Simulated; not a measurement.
# SH2, LDA: a self-consistent calculation at fixed positions

Program: an electronic-structure code (development build), plane waves with its own PAW datasets. The system is an isolated atom, molecule or cluster in a periodic box.

## Input

Lengths are in Å, energies in eV and positions fractional. Keys for the starting density, mixing and convergence are left out.

```yaml
crystal:
  lattice:
    - [9.53003, 0.0, 0.0]
    - [0.0, 9.399224, 0.0]
    - [0.0, 0.0, 10.390929]
  atoms:
    - { symbol: S, position: [0.55029322, 0.464072822, 0.503573302] }
    - { symbol: H, position: [0.44970678, 0.455965206, 0.412448131] }
    - { symbol: H, position: [0.486905635, 0.544034794, 0.587551869] }
kpoints:
  mp_grid: { grid: [1, 1, 1], shift: [0.0, 0.0, 0.0] }
magnetization:
  spin_polarized: false
scf:
  occupations: { method: fixed }
  lower_state_search: "off"
hamiltonian:
  pseudopotentials: { kind: paw }
  xc: lda
basis:
  ecutwfc: 420
```

## Result

- Free energy: -900.5354 eV per cell, -300.1785 eV per atom (its zero depends on the PAW datasets)
- Valence electrons: 8
- k-points at the start of the run: 1
- Spin: not polarised

Electrons near each atom are the smooth valence density's integral over a sphere (radii in Å: S 1.32, H 0.66). The spheres may overlap, only waves up to 11 Å⁻¹ are summed, and the values aren't ionic charges.

| Atom | Electrons |
|---|---|
| S 1 | 5.65 |
| H 2 | 0.73 |
| H 3 | 0.78 |

Long-wave Fourier components of the smooth valence density, as its integral over the cell times exp(-iG·r), in electrons:

| h k l | d, Å | Re | Im |
|---|---|---|---|
| 0 0 1 | 10.391 | -7.27 | 0.13 |
| 1 0 0 | 9.530 | -7.07 | 1.45 |
| 0 1 0 | 9.399 | -7.14 | -1.27 |
| 1 0 1 | 7.023 | 6.32 | -1.52 |
| 1 0 -1 | 7.023 | 6.52 | -1.24 |
| 0 1 1 | 6.971 | 6.37 | 1.08 |
| 0 1 -1 | 6.971 | 6.61 | 1.28 |
| 1 1 0 | 6.692 | 6.59 | -0.17 |
| 1 -1 0 | 6.692 | 6.04 | -2.38 |
| 1 1 1 | 5.626 | -5.79 | 0.36 |
| 1 1 -1 | 5.626 | -6.20 | 0.02 |
| 1 -1 1 | 5.626 | -5.51 | 2.30 |
| 1 -1 -1 | 5.626 | -5.44 | 2.19 |
| 0 0 2 | 5.196 | 5.44 | -0.21 |

This state isn't known to be the ground state.
